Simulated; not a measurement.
# Nb2Si4, r2SCAN: a self-consistent calculation at fixed positions

Program: an electronic-structure code (development build), plane waves with its own PAW datasets. The cell is disordered. It was generated, and needn't be a real material.

## Input

Lengths are in Å, energies in eV and positions fractional. Keys for the starting density, mixing and convergence are left out.

```yaml
crystal:
  lattice:
    - [5.59739, -0.277673, -0.459575]
    - [0.850331, 4.226386, 0.901748]
    - [-0.940273, -0.848668, 3.974454]
  atoms:
    - { symbol: Nb, position: [0.315685, 0.043677, 0.629837] }
    - { symbol: Nb, position: [0.71836, 0.313009, 0.179519] }
    - { symbol: Si, position: [0.9889, 0.4302, 0.800479] }
    - { symbol: Si, position: [0.723922, 0.823329, 0.502875] }
    - { symbol: Si, position: [0.02856, 0.922307, 0.983012] }
    - { symbol: Si, position: [0.296036, 0.532576, 0.284291] }
kpoints:
  mp_grid: { grid: [4, 4, 5], shift: [0.0, 0.0, 0.0] }
magnetization:
  spin_polarized: false
scf:
  occupations: { method: tetrahedron }
  lower_state_search: "off"
hamiltonian:
  pseudopotentials: { kind: paw }
  xc: r2scan
basis:
  ecutwfc: 500
```

## Result

- Free energy: -11680.9703 eV per cell, -1946.8284 eV per atom (its zero depends on the PAW datasets)
- Valence electrons: 42
- k-points at the start of the run: 42
- Spin: not polarised

Electrons near each atom are the smooth valence density's integral over a sphere (radii in Å: Nb 1.40, Si 1.40). The spheres may overlap, only waves up to 11 Å⁻¹ are summed, and the values aren't ionic charges.

| Atom | Electrons |
|---|---|
| Nb 1 | 11.45 |
| Nb 2 | 11.50 |
| Si 3 | 4.09 |
| Si 4 | 3.80 |
| Si 5 | 4.07 |
| Si 6 | 3.74 |

Long-wave Fourier components of the smooth valence density, as its integral over the cell times exp(-iG·r), in electrons:

| h k l | d, Å | Re | Im |
|---|---|---|---|
| 1 0 0 | 5.338 | -2.01 | 0.46 |
| 0 1 0 | 4.368 | 4.18 | -8.67 |
| 0 0 1 | 3.989 | -2.14 | -1.39 |
| 1 0 -1 | 3.759 | -6.91 | 5.65 |
| 1 1 0 | 3.600 | 2.14 | -6.21 |
| 1 -1 0 | 3.197 | -6.00 | -9.48 |
| 1 1 -1 | 2.987 | 3.46 | 13.1 |
| 0 1 -1 | 2.955 | -1.43 | -9.22 |
| 0 1 1 | 2.936 | -8.73 | 5.13 |
| 1 0 1 | 2.827 | 11.6 | 6.35 |
| 1 -1 -1 | 2.729 | -3.75 | -1.64 |
| 2 0 0 | 2.669 | -9.39 | 2.06 |
| 2 0 -1 | 2.592 | 6.60 | -6.94 |
| 1 1 1 | 2.440 | 7.80 | -5.41 |

This state isn't known to be the ground state.
